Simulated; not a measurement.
# MnCo, LDA: a self-consistent calculation at fixed positions

Program: an electronic-structure code (development build), plane waves with its own PAW datasets. The cell is a known structure type with other elements put in, at an estimated volume, with no exact symmetry. It was generated, and needn't be a real material.

## Input

Lengths are in Å, energies in eV and positions fractional. Keys for the starting density, mixing and convergence are left out.

```yaml
crystal:
  lattice:
    - [2.9142667, 0.03572982, -0.01096346]
    - [0.06504911, 3.04630102, 0.02211914]
    - [-0.12189062, -0.02552225, 2.90726207]
  atoms:
    - { symbol: Mn, position: [0.003313203, 0.986955218, 0.018574497], spin: 2.8, spin_axis: [0.0, 0.0, 1.0] }
    - { symbol: Co, position: [0.529566828, 0.504133064, 0.51222254], spin: 1.87, spin_axis: [0.86603, 0.0, 0.5] }
kpoints:
  mp_grid: { grid: [6, 6, 6], shift: [0.5, 0.5, 0.5] }
magnetization:
  noncollinear: true
  spin_orbit: false
scf:
  occupations: { method: fermi_dirac }
hamiltonian:
  pseudopotentials: { kind: paw }
  xc: lda
basis:
  ecutwfc: 420
```

## Result

The moments were held by a constraint that the input above leaves out: spin_locking {"lock_directions": true}.

- Free energy: -8903.2254 eV per cell, -4451.6127 eV per atom (its zero depends on the PAW datasets)
- Energy extrapolated to zero smearing: -8903.1876 eV per cell
- Valence electrons: 32
- k-points at the start of the run: 108
- Spin: spinor wavefunctions
- Total spin moment of the cell: about (1.0, 0.0, 3.7) μB

Electrons near each atom are the smooth valence density's integral over a sphere (radii in Å: Mn 1.40, Co 1.39). The spheres may overlap, only waves up to 11 Å⁻¹ are summed, and the values aren't ionic charges. The spin moments are the program's own, under a smooth weight round each atom that overlaps its neighbours', so an atom can show some of a neighbour's spin and they needn't add up to the total.

| Atom | Electrons | Spin moment (x, y, z), μB |
|---|---|---|
| Mn 1 | 14.56 | 0.01, 0.00, 2.88 |
| Co 2 | 16.70 | 1.03, 0.00, 0.68 |

Long-wave Fourier components of the smooth valence density, as its integral over the cell times exp(-iG·r), in electrons:

| h k l | d, Å | Re | Im |
|---|---|---|---|
| 0 1 0 | 3.045 | -2.25 | 1.20 |
| 1 0 0 | 2.910 | -2.00 | 2.09 |
| 0 0 1 | 2.907 | -2.24 | -0.24 |
| 1 1 0 | 2.140 | 17.8 | -1.63 |
| 1 0 -1 | 2.105 | 17.7 | -0.33 |
| 0 1 -1 | 2.104 | 17.6 | 2.05 |
| 0 1 1 | 2.102 | 17.7 | -1.29 |
| 1 -1 0 | 2.070 | 17.3 | -2.35 |
| 1 0 1 | 2.011 | 16.7 | -3.51 |
| 1 1 -1 | 1.752 | -1.98 | 2.27 |
| 1 -1 -1 | 1.712 | -1.91 | 0.77 |
| 1 1 1 | 1.696 | -1.61 | 1.96 |
| 1 -1 1 | 1.661 | -1.84 | 0.55 |
| 0 2 0 | 1.523 | 12.4 | 0.50 |
